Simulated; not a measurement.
# Cu2Br4, r2SCAN: a self-consistent calculation at fixed positions

Program: an electronic-structure code (development build), plane waves with its own PAW datasets. The cell is strained, with displaced atoms. It was generated, and needn't be a real material.

## Input

Lengths are in Å, energies in eV and positions fractional. Keys for the starting density, mixing and convergence are left out.

```yaml
crystal:
  lattice:
    - [3.533752, 5.110841, 0.009296]
    - [3.536712, -1.705661, -0.001023]
    - [-0.122244, -1.713173, -5.996414]
  atoms:
    - { symbol: Cu, position: [0.979351, 0.006827, 0.970661] }
    - { symbol: Cu, position: [0.525031, 0.482644, 0.055382] }
    - { symbol: Br, position: [0.265937, 0.927985, 0.773626] }
    - { symbol: Br, position: [0.718343, 0.487123, 0.748449] }
    - { symbol: Br, position: [0.241794, 0.598297, 0.28955] }
    - { symbol: Br, position: [0.800059, 0.025504, 0.2514] }
kpoints:
  mp_grid: { grid: [3, 5, 3], shift: [0.5, 0.5, 0.5] }
magnetization:
  spin_polarized: false
scf:
  occupations: { method: fermi_dirac }
  lower_state_search: "off"
hamiltonian:
  pseudopotentials: { kind: paw }
  xc: r2scan
basis:
  ecutwfc: 500
```

## Result

- Free energy: -24435.6518 eV per cell, -4072.6086 eV per atom (its zero depends on the PAW datasets)
- Energy extrapolated to zero smearing: -24435.5789 eV per cell
- Valence electrons: 66
- k-points at the start of the run: 23
- Spin: not polarised

Electrons near each atom are the smooth valence density's integral over a sphere (radii in Å: Cu 1.40, Br 1.40). The spheres may overlap, only waves up to 11 Å⁻¹ are summed, and the values aren't ionic charges.

| Atom | Electrons |
|---|---|
| Cu 1 | 18.57 |
| Cu 2 | 18.44 |
| Br 3 | 6.12 |
| Br 4 | 6.11 |
| Br 5 | 6.06 |
| Br 6 | 6.20 |

Long-wave Fourier components of the smooth valence density, as the integral over the cell of the density times exp(-iG·r), in electrons:

| h k l | d, Å | Re | Im |
|---|---|---|---|
| 0 0 1 | 5.994 | 33.0 | -2.65 |
| 1 0 0 | 5.929 | 0.41 | 4.60 |
| 1 0 -1 | 4.896 | 0.22 | -0.46 |
| 0 1 0 | 3.838 | 0.36 | 0.67 |
| 1 0 1 | 3.757 | 1.00 | 10.3 |
| 1 1 0 | 3.535 | 36.7 | -0.04 |
| 0 1 1 | 3.468 | 1.64 | 4.43 |
| 1 1 -1 | 3.073 | 17.8 | 2.94 |
| 0 1 -1 | 3.039 | 1.95 | -9.04 |
| 1 1 1 | 3.018 | 37.4 | -3.70 |
| 1 0 -2 | 3.006 | -0.75 | -11.1 |
| 0 0 2 | 2.997 | 13.8 | -1.90 |
| 2 0 -1 | 2.982 | 27.3 | 2.05 |
| 1 -1 0 | 2.980 | 25.7 | -1.54 |

This state isn't known to be the ground state.
